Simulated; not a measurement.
# O12H2Sr4Ni, r2SCAN +U: a self-consistent calculation at fixed positions

Program: an electronic-structure code (development build), plane waves with its own PAW datasets. The cell is a crystal's, with a point defect. It was generated, and needn't be a real material.

## Input

Lengths are in Å, energies in eV and positions fractional. Keys for the starting density, mixing and convergence are left out.

```yaml
crystal:
  lattice:
    - [-2.591678, 7.973833, 3.72962]
    - [5.469454, 0.03839, 0.120037]
    - [2.668458, 2.631056, -3.619051]
  atoms:
    - { symbol: O, position: [0.109824, 0.281003, 0.114046] }
    - { symbol: O, position: [0.613509, 0.28473, 0.616805] }
    - { symbol: O, position: [0.143242, 0.768094, 0.154237] }
    - { symbol: O, position: [0.641145, 0.769745, 0.653865] }
    - { symbol: O, position: [0.385382, 0.709087, 0.389605] }
    - { symbol: O, position: [0.884532, 0.707531, 0.891433] }
    - { symbol: O, position: [0.357625, 0.240203, 0.343853] }
    - { symbol: O, position: [0.857619, 0.224611, 0.8636] }
    - { symbol: O, position: [0.122595, 0.265869, 0.615314] }
    - { symbol: O, position: [0.625907, 0.27001, 0.095132] }
    - { symbol: O, position: [0.369033, 0.750524, 0.877731] }
    - { symbol: O, position: [0.872648, 0.744063, 0.381884] }
    - { symbol: H, position: [0.252618, 0.489843, 0.253152] }
    - { symbol: H, position: [0.748944, 0.493642, 0.760561] }
    - { symbol: Sr, position: [0.373386, 0.246051, 0.873766] }
    - { symbol: Sr, position: [0.871028, 0.241525, 0.390505] }
    - { symbol: Sr, position: [0.125379, 0.754414, 0.617404] }
    - { symbol: Sr, position: [0.620072, 0.747057, 0.134997] }
    - { symbol: Ni, position: [0.496951, 0.006224, 0.499315], spin: 2.0 }
kpoints:
  mp_grid: { grid: [2, 4, 4], shift: [0.5, 0.0, 0.5] }
magnetization:
  spin_polarized: true
scf:
  occupations: { method: gaussian, width: 0.0273 }
hamiltonian:
  pseudopotentials: { kind: paw }
  xc: r2scan
  hubbard:
    sites: [{ species: Ni, l: d, u_eff: 6.8 }]
    projectors: all-electron-ortho-atomic
basis:
  ecutwfc: 500
```

## Result

- Free energy: -26903.2567 eV per cell, -1415.9609 eV per atom (its zero depends on the PAW datasets)
- Energy extrapolated to zero smearing: -26903.2555 eV per cell
- Valence electrons: 132
- k-points at the start of the run: 16
- Spin: collinear
- Total spin moment of the cell: about -10.0 μB

Electrons near each atom are the smooth valence density's integral over a sphere (radii in Å: O 0.95, H 0.66, Sr 1.40, Ni 1.38). The spheres may overlap, only waves up to 11 Å⁻¹ are summed, and the values aren't ionic charges. The spin moments are the program's own, from other spheres that don't overlap.

| Atom | Electrons | Spin moment, μB |
|---|---|---|
| O 1 | 5.34 | -1.08 |
| O 2 | 5.52 | -0.69 |
| O 3 | 5.34 | -1.10 |
| O 4 | 5.50 | -0.73 |
| O 5 | 5.51 | -0.70 |
| O 6 | 5.34 | -1.05 |
| O 7 | 5.53 | -0.62 |
| O 8 | 5.33 | -1.08 |
| O 9 | 5.32 | -1.08 |
| O 10 | 5.49 | -0.69 |
| O 11 | 5.52 | -0.70 |
| O 12 | 5.31 | -1.12 |
| H 13 | 0.35 | 0.13 |
| H 14 | 0.36 | 0.12 |
| Sr 15 | 8.14 | 0.01 |
| Sr 16 | 8.11 | 0.01 |
| Sr 17 | 8.12 | 0.01 |
| Sr 18 | 8.14 | 0.01 |
| Ni 19 | 18.25 | 1.43 |

Eigenvalues of the Hubbard occupation matrices (spin up; spin down):

- Ni 19 3d: 0.91 0.92 0.99 0.99 1.00; 0.15 0.17 1.00 1.00 1.00

Long-wave Fourier components of the smooth valence density, as its integral over the cell times exp(-iG·r), in electrons:

| h k l | d, Å | Re | Im |
|---|---|---|---|
| 1 0 0 | 8.707 | -17.4 | -0.39 |
| 1 -1 0 | 4.634 | -15.3 | -0.71 |
| 0 1 1 | 4.572 | -14.4 | 0.04 |
| 0 1 0 | 4.495 | 10.8 | -0.74 |
| 0 0 1 | 4.441 | -15.5 | 0.19 |
| 2 0 0 | 4.353 | 12.0 | 0.66 |
| 1 -1 -1 | 4.306 | 12.1 | 0.96 |
| 1 0 1 | 4.269 | 9.81 | 0.41 |
| 1 1 1 | 3.831 | 10.4 | -1.01 |
| 2 -1 0 | 3.780 | 10.5 | 2.05 |
| 1 0 -1 | 3.703 | 12.3 | 0.98 |
| 1 1 0 | 3.562 | -13.3 | 0.07 |
| 2 0 1 | 3.422 | -13.9 | -0.72 |
| 2 -1 -1 | 3.402 | -12.5 | -1.31 |

This state isn't known to be the ground state.
